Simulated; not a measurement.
# GdW2, PBE: a self-consistent calculation at fixed positions

Program: an electronic-structure code (development build), plane waves with its own PAW datasets. The cell is a known structure type with other elements put in, at an estimated volume. It was generated, and needn't be a real material.

## Input

Lengths are in Å, energies in eV and positions fractional. Keys for the starting density, mixing and convergence are left out.

```yaml
crystal:
  lattice:
    - [0.0, 3.08619451, 3.08619451]
    - [3.08619451, 0.0, 3.08619451]
    - [3.08619451, 3.08619451, 0.0]
  atoms:
    - { symbol: Gd, position: [0.0, 0.0, 0.0] }
    - { symbol: W, position: [0.25, 0.25, 0.25] }
    - { symbol: W, position: [0.75, 0.75, 0.75] }
kpoints:
  mp_grid: { grid: [5, 5, 5], shift: [0.0, 0.0, 0.0] }
magnetization:
  spin_polarized: true
scf:
  occupations: { method: fermi_dirac, width: 0.037 }
hamiltonian:
  pseudopotentials: { kind: paw }
  xc: pbe
basis:
  ecutwfc: 420
```

## Result

- Free energy: -30095.1848 eV per cell, -10031.7283 eV per atom (its zero depends on the PAW datasets)
- Energy extrapolated to zero smearing: -30095.1794 eV per cell
- Valence electrons: 46
- k-points at the start of the run: 10
- Spin: collinear
- Total spin moment of the cell: about 6.4 μB

Electrons near each atom are the smooth valence density's integral over a sphere (radii in Å: Gd 1.40, W 1.40). The spheres may overlap, only waves up to 11 Å⁻¹ are summed, and the values aren't ionic charges. The spin moments are the program's own, from other spheres that don't overlap.

| Atom | Electrons | Spin moment, μB |
|---|---|---|
| Gd 1 | 16.81 | 6.74 |
| W 2 | 12.52 | -0.18 |
| W 3 | 12.52 | -0.18 |

Long-wave Fourier components of the smooth valence density, as its integral over the cell times exp(-iG·r), in electrons:

| h k l | d, Å | Re | Im |
|---|---|---|---|
| 0 0 1 | 3.564 | 12.0 | 0.00 |
| 0 1 0 | 3.564 | 12.0 | 0.00 |
| 1 0 0 | 3.564 | 12.0 | 0.00 |
| 1 1 1 | 3.564 | 12.0 | 0.00 |
| 0 1 1 | 3.086 | -4.30 | 0.00 |
| 1 0 1 | 3.086 | -4.30 | 0.00 |
| 1 1 0 | 3.086 | -4.30 | 0.00 |
| 0 1 -1 | 2.182 | 16.6 | 0.00 |
| 1 0 -1 | 2.182 | 16.6 | 0.00 |
| 1 1 2 | 2.182 | 16.6 | 0.00 |
| 1 2 1 | 2.182 | 16.6 | 0.00 |
| 1 -1 0 | 2.182 | 16.6 | 0.00 |
| 2 1 1 | 2.182 | 16.6 | 0.00 |
| 0 1 2 | 1.861 | 5.57 | 0.00 |

This state isn't known to be the ground state.
